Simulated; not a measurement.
# O8K4As4, PBE: a self-consistent calculation at fixed positions

Program: an electronic-structure code (development build), plane waves with its own PAW datasets. The cell is a slab in vacuum. It was generated, and needn't be a real material.

## Input

Lengths are in Å, energies in eV and positions fractional. Keys for the starting density, mixing and convergence are left out.

```yaml
crystal:
  lattice:
    - [7.110908, 0.0, 0.0]
    - [0.101445, -5.474438, 0.0]
    - [0.0, 0.0, 17.338347]
  atoms:
    - { symbol: O, position: [0.297085, 0.268365, 0.313924] }
    - { symbol: O, position: [0.733624, 0.787324, 0.272789] }
    - { symbol: O, position: [0.289517, 0.758472, 0.057125] }
    - { symbol: O, position: [0.733141, 0.268383, 0.105828] }
    - { symbol: K, position: [0.375814, 0.246883, 0.034173] }
    - { symbol: K, position: [0.65454, 0.757728, 0.116874] }
    - { symbol: K, position: [0.360766, 0.774581, 0.324252] }
    - { symbol: K, position: [0.653578, 0.263929, 0.254931] }
    - { symbol: O, position: [0.275682, 0.024515, 0.185056] }
    - { symbol: O, position: [0.747855, 0.545821, 0.391702] }
    - { symbol: O, position: [0.76586, 0.040877, 0.399119] }
    - { symbol: O, position: [0.275378, 0.529277, 0.198541] }
    - { symbol: As, position: [0.149342, 0.274036, 0.239883] }
    - { symbol: As, position: [0.859979, 0.807274, 0.340816] }
    - { symbol: As, position: [0.137934, 0.762461, 0.135327] }
    - { symbol: As, position: [0.851269, 0.247087, 0.024386] }
kpoints:
  mp_grid: { grid: [3, 4, 1], shift: [0.0, 0.5, 0.0] }
magnetization:
  spin_polarized: false
scf:
  occupations: { method: fermi_dirac }
  lower_state_search: "off"
hamiltonian:
  pseudopotentials: { kind: paw }
  xc: pbe
basis:
  ecutwfc: 420
```

## Result

- Free energy: -30110.6410 eV per cell, -1881.9151 eV per atom (its zero depends on the PAW datasets)
- Energy extrapolated to zero smearing: -30110.3894 eV per cell
- Valence electrons: 144
- k-points at the start of the run: 6
- Spin: not polarised

Electrons near each atom are the smooth valence density's integral over a sphere (radii in Å: O 0.95, K 1.40, As 1.40). The spheres may overlap, only waves up to 11 Å⁻¹ are summed, and the values aren't ionic charges.

| Atom | Electrons |
|---|---|
| O 1 | 5.76 |
| O 2 | 6.04 |
| O 3 | 5.68 |
| O 4 | 5.73 |
| K 5 | 7.82 |
| K 6 | 7.84 |
| K 7 | 7.85 |
| K 8 | 7.87 |
| O 9 | 5.68 |
| O 10 | 5.43 |
| O 11 | 5.52 |
| O 12 | 5.72 |
| As 13 | 15.38 |
| As 14 | 16.34 |
| As 15 | 14.76 |
| As 16 | 14.60 |

Long-wave Fourier components of the smooth valence density, as its integral over the cell times exp(-iG·r), in electrons:

| h k l | d, Å | Re | Im |
|---|---|---|---|
| 0 0 1 | 17.338 | 29.8 | -100 |
| 0 0 2 | 8.669 | -22.4 | -11.8 |
| 1 0 0 | 7.110 | 8.65 | 2.06 |
| 1 0 1 | 6.578 | -4.14 | -18.7 |
| 1 0 -1 | 6.578 | 6.78 | -7.47 |
| 0 0 3 | 5.779 | 23.2 | -12.1 |
| 1 0 2 | 5.497 | -23.8 | 17.3 |
| 1 0 -2 | 5.497 | 22.2 | 17.4 |
| 0 1 0 | 5.474 | 5.17 | -0.70 |
| 0 1 1 | 5.220 | 4.86 | -16.9 |
| 0 1 -1 | 5.220 | -8.02 | -10.2 |
| 0 1 2 | 4.629 | -3.27 | -4.48 |
| 0 1 -2 | 4.629 | 4.45 | -10.5 |
| 1 0 3 | 4.485 | 18.4 | 21.0 |

This state isn't known to be the ground state.
